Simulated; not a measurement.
# ZnPt3, PBEsol: a self-consistent calculation at fixed positions

Program: an electronic-structure code (development build), plane waves with its own PAW datasets. The cell is a known structure type with other elements put in, at an estimated volume. It was generated, and needn't be a real material.

## Input

Lengths are in Å, energies in eV and positions fractional. Keys for the starting density, mixing and convergence are left out.

```yaml
crystal:
  lattice:
    - [3.828664, 0.0, 0.0]
    - [0.0, 3.828664, 0.0]
    - [0.0, 0.0, 3.828664]
  atoms:
    - { symbol: Zn, position: [0.0, 0.0, 0.0] }
    - { symbol: Pt, position: [0.0, 0.5, 0.5] }
    - { symbol: Pt, position: [0.5, 0.0, 0.5] }
    - { symbol: Pt, position: [0.5, 0.5, 0.0] }
kpoints:
  mp_grid: { grid: [5, 5, 5], shift: [0.0, 0.0, 0.0] }
magnetization:
  spin_polarized: false
scf:
  occupations: { method: gaussian, width: 0.1782 }
  lower_state_search: "off"
hamiltonian:
  pseudopotentials: { kind: paw }
  xc: pbesol
basis:
  ecutwfc: 420
```

## Result

- Free energy: -40433.5735 eV per cell, -10108.3934 eV per atom (its zero depends on the PAW datasets)
- Energy extrapolated to zero smearing: -40433.5418 eV per cell
- Valence electrons: 66
- k-points at the start of the run: 10
- Spin: not polarised

Electrons near each atom are the smooth valence density's integral over a sphere (radii in Å: Zn 1.40, Pt 1.40). The spheres may overlap, only waves up to 11 Å⁻¹ are summed, and the values aren't ionic charges.

| Atom | Electrons |
|---|---|
| Zn 1 | 11.62 |
| Pt 2 | 17.26 |
| Pt 3 | 17.26 |
| Pt 4 | 17.26 |

Long-wave Fourier components of the smooth valence density, as its integral over the cell times exp(-iG·r), in electrons:

| h k l | d, Å | Re | Im |
|---|---|---|---|
| 0 0 1 | 3.829 | -3.56 | 0.00 |
| 0 1 0 | 3.829 | -3.56 | 0.00 |
| 1 0 0 | 3.829 | -3.56 | 0.00 |
| 0 1 1 | 2.707 | -1.84 | 0.00 |
| 0 1 -1 | 2.707 | -1.84 | 0.00 |
| 1 0 1 | 2.707 | -1.84 | 0.00 |
| 1 0 -1 | 2.707 | -1.84 | 0.00 |
| 1 1 0 | 2.707 | -1.84 | 0.00 |
| 1 -1 0 | 2.707 | -1.84 | 0.00 |
| 1 1 1 | 2.211 | 29.3 | 0.00 |
| 1 1 -1 | 2.211 | 29.3 | 0.00 |
| 1 -1 1 | 2.211 | 29.3 | 0.00 |
| 1 -1 -1 | 2.211 | 29.3 | 0.00 |
| 0 0 2 | 1.914 | 23.7 | 0.00 |

This state isn't known to be the ground state.
